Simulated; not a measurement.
# As2Cu2Cd, PBE: a self-consistent calculation at fixed positions

Program: an electronic-structure code (development build), plane waves with its own PAW datasets. The cell is a known structure type with other elements put in, then strained and with its atoms displaced. It was generated, and needn't be a real material.

## Input

Lengths are in Å, energies in eV and positions fractional. Keys for the starting density, mixing and convergence are left out.

```yaml
crystal:
  lattice:
    - [2.044936, 3.544644, -0.044628]
    - [-2.026547, 3.534028, -0.064593]
    - [0.032064, -0.101272, 6.557362]
  atoms:
    - { symbol: As, position: [0.340429, 0.387156, 0.276214] }
    - { symbol: As, position: [0.646905, 0.673554, 0.72102] }
    - { symbol: Cu, position: [0.299712, 0.368719, 0.617851] }
    - { symbol: Cu, position: [0.677661, 0.715216, 0.304387] }
    - { symbol: Cd, position: [0.033839, 0.925604, 0.012375] }
kpoints:
  mp_grid: { grid: [5, 5, 3], shift: [0.5, 0.5, 0.0] }
magnetization:
  spin_polarized: false
scf:
  occupations: { method: fermi_dirac, width: 0.0128 }
  lower_state_search: "off"
hamiltonian:
  pseudopotentials: { kind: paw }
  xc: pbe
basis:
  ecutwfc: 420
```

## Result

- Free energy: -31216.1999 eV per cell, -6243.2400 eV per atom (its zero depends on the PAW datasets)
- Energy extrapolated to zero smearing: -31216.1984 eV per cell
- Valence electrons: 88
- k-points at the start of the run: 38
- Spin: not polarised

Electrons near each atom are the smooth valence density's integral over a sphere (radii in Å: As 1.40, Cu 1.40, Cd 1.40). The spheres may overlap, only waves up to 11 Å⁻¹ are summed, and the values aren't ionic charges.

| Atom | Electrons |
|---|---|
| As 1 | 14.33 |
| As 2 | 14.01 |
| Cu 3 | 18.70 |
| Cu 4 | 18.68 |
| Cd 5 | 18.67 |

Long-wave Fourier components of the smooth valence density, as its integral over the cell times exp(-iG·r), in electrons:

| h k l | d, Å | Re | Im |
|---|---|---|---|
| 0 0 1 | 6.555 | -5.75 | -6.21 |
| 1 1 0 | 3.538 | -11.7 | 8.56 |
| 1 0 0 | 3.537 | -9.73 | -4.47 |
| 0 1 0 | 3.521 | -14.2 | 13.0 |
| 0 0 2 | 3.277 | -16.3 | -8.06 |
| 1 1 -1 | 3.155 | 21.5 | -5.03 |
| 0 1 -1 | 3.133 | 17.1 | 10.5 |
| 1 0 -1 | 3.122 | 15.8 | 1.59 |
| 1 0 1 | 3.104 | 26.0 | 4.35 |
| 1 1 1 | 3.074 | 25.3 | -0.87 |
| 0 1 1 | 3.071 | 28.5 | 7.13 |
| 1 1 -2 | 2.442 | 11.5 | 10.3 |
| 0 1 -2 | 2.428 | 33.4 | -12.2 |
| 1 0 -2 | 2.412 | 39.3 | -11.0 |

This state isn't known to be the ground state.
